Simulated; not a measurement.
# Pd5I2Al, PBE: a self-consistent calculation at fixed positions

Program: an electronic-structure code (development build), plane waves with its own PAW datasets. The cell matches entry 1527794 of the Crystallography Open Database, at 0.977 times its volume per atom.

## Input

Lengths are in Å, energies in eV and positions fractional. Keys for the starting density, mixing and convergence are left out.

```yaml
crystal:
  lattice:
    - [0.0, 4.020603, 0.0]
    - [4.020603, 0.0, 0.0]
    - [2.010301, 2.010301, -9.703722]
  atoms:
    - { symbol: Pd, position: [0.0, 0.0, 0.0] }
    - { symbol: I, position: [0.18277, 0.18277, 0.63446] }
    - { symbol: I, position: [0.81723, 0.81723, 0.36554] }
    - { symbol: Pd, position: [0.58894, 0.08894, 0.82212] }
    - { symbol: Pd, position: [0.08894, 0.58894, 0.82212] }
    - { symbol: Pd, position: [0.41106, 0.91106, 0.17788] }
    - { symbol: Pd, position: [0.91106, 0.41106, 0.17788] }
    - { symbol: Al, position: [0.5, 0.5, 0.0] }
kpoints:
  mp_grid: { grid: [5, 5, 2], shift: [0.5, 0.5, 0.0] }
magnetization:
  spin_polarized: false
scf:
  occupations: { method: fermi_dirac }
  lower_state_search: "off"
hamiltonian:
  pseudopotentials: { kind: paw }
  xc: pbe
basis:
  ecutwfc: 420
```

## Result

- Free energy: -50430.7127 eV per cell, -6303.8391 eV per atom (its zero depends on the PAW datasets)
- Energy extrapolated to zero smearing: -50430.6546 eV per cell
- Valence electrons: 127
- k-points at the start of the run: 18
- Spin: not polarised

Electrons near each atom are the smooth valence density's integral over a sphere (radii in Å: Pd 1.40, I 1.40, Al 1.40). The spheres may overlap, only waves up to 11 Å⁻¹ are summed, and the values aren't ionic charges.

| Atom | Electrons |
|---|---|
| Pd 1 | 17.54 |
| I 2 | 15.14 |
| I 3 | 15.14 |
| Pd 4 | 17.45 |
| Pd 5 | 17.45 |
| Pd 6 | 17.45 |
| Pd 7 | 17.45 |
| Al 8 | 2.28 |

Long-wave Fourier components of the smooth valence density, as its integral over the cell times exp(-iG·r), in electrons:

| h k l | d, Å | Re | Im |
|---|---|---|---|
| 0 0 1 | 9.704 | 28.6 | 0.00 |
| 0 0 2 | 4.852 | -23.7 | 0.00 |
| 1 0 1 | 3.937 | 22.7 | 0.00 |
| 0 1 1 | 3.937 | 22.7 | 0.00 |
| 0 1 0 | 3.937 | 22.7 | 0.00 |
| 1 0 0 | 3.937 | 22.7 | 0.00 |
| 0 1 2 | 3.415 | -9.25 | 0.00 |
| 1 0 2 | 3.415 | -9.25 | 0.00 |
| 0 1 -1 | 3.415 | -9.25 | 0.00 |
| 1 0 -1 | 3.415 | -9.25 | 0.00 |
| 0 0 3 | 3.235 | -17.6 | 0.00 |
| 1 -1 0 | 2.843 | -13.9 | 0.00 |
| 1 1 1 | 2.843 | -13.9 | 0.00 |
| 0 1 3 | 2.792 | 26.9 | 0.00 |

This state isn't known to be the ground state.
